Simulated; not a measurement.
# Ge2Zr2Se2, RPBE: a self-consistent calculation at fixed positions

Program: an electronic-structure code (development build), plane waves with its own PAW datasets. The cell matches entry 1538436 of the Crystallography Open Database, at 1.039 times its volume per atom.

## Input

Lengths are in Å, energies in eV and positions fractional. Keys for the starting density, mixing and convergence are left out.

```yaml
crystal:
  lattice:
    - [3.737001, 0.0, 0.0]
    - [0.0, 3.737001, 0.0]
    - [0.0, 0.0, 8.344956]
  atoms:
    - { symbol: Ge, position: [0.0, 0.0, 0.0] }
    - { symbol: Ge, position: [0.5, 0.5, 0.0] }
    - { symbol: Zr, position: [0.0, 0.5, 0.268] }
    - { symbol: Zr, position: [0.5, 0.0, 0.732] }
    - { symbol: Se, position: [0.0, 0.5, 0.618] }
    - { symbol: Se, position: [0.5, 0.0, 0.382] }
kpoints:
  mp_grid: { grid: [5, 5, 2], shift: [0.0, 0.0, 0.5] }
magnetization:
  spin_polarized: false
scf:
  occupations: { method: gaussian, width: 0.0116 }
  lower_state_search: "off"
hamiltonian:
  pseudopotentials: { kind: paw }
  xc: rpbe
basis:
  ecutwfc: 420
```

## Result

- Free energy: -27938.8801 eV per cell, -4656.4800 eV per atom (its zero depends on the PAW datasets)
- Energy extrapolated to zero smearing: -27938.8797 eV per cell
- Valence electrons: 84
- k-points at the start of the run: 6
- Spin: not polarised

Electrons near each atom are the smooth valence density's integral over a sphere (radii in Å: Ge 1.40, Zr 1.40, Se 1.40). The spheres may overlap, only waves up to 11 Å⁻¹ are summed, and the values aren't ionic charges.

| Atom | Electrons |
|---|---|
| Ge 1 | 13.17 |
| Ge 2 | 13.17 |
| Zr 3 | 9.95 |
| Zr 4 | 9.95 |
| Se 5 | 15.22 |
| Se 6 | 15.22 |

Long-wave Fourier components of the smooth valence density, as its integral over the cell times exp(-iG·r), in electrons:

| h k l | d, Å | Re | Im |
|---|---|---|---|
| 0 0 1 | 8.345 | 1.74 | 0.00 |
| 0 0 2 | 4.173 | 9.27 | 0.00 |
| 0 1 1 | 3.411 | 0.00 | -2.48 |
| 0 1 -1 | 3.411 | 0.00 | 2.48 |
| 1 0 1 | 3.411 | 0.00 | 2.48 |
| 1 0 -1 | 3.411 | 0.00 | -2.48 |
| 0 1 2 | 2.784 | 0.00 | 18.3 |
| 0 1 -2 | 2.784 | 0.00 | -18.3 |
| 1 0 2 | 2.784 | 0.00 | -18.3 |
| 1 0 -2 | 2.784 | 0.00 | 18.3 |
| 0 0 3 | 2.782 | 34.4 | 0.00 |
| 1 1 0 | 2.643 | -12.0 | 0.00 |
| 1 -1 0 | 2.643 | -12.0 | 0.00 |
| 1 1 1 | 2.519 | 32.6 | 0.00 |

This state isn't known to be the ground state.
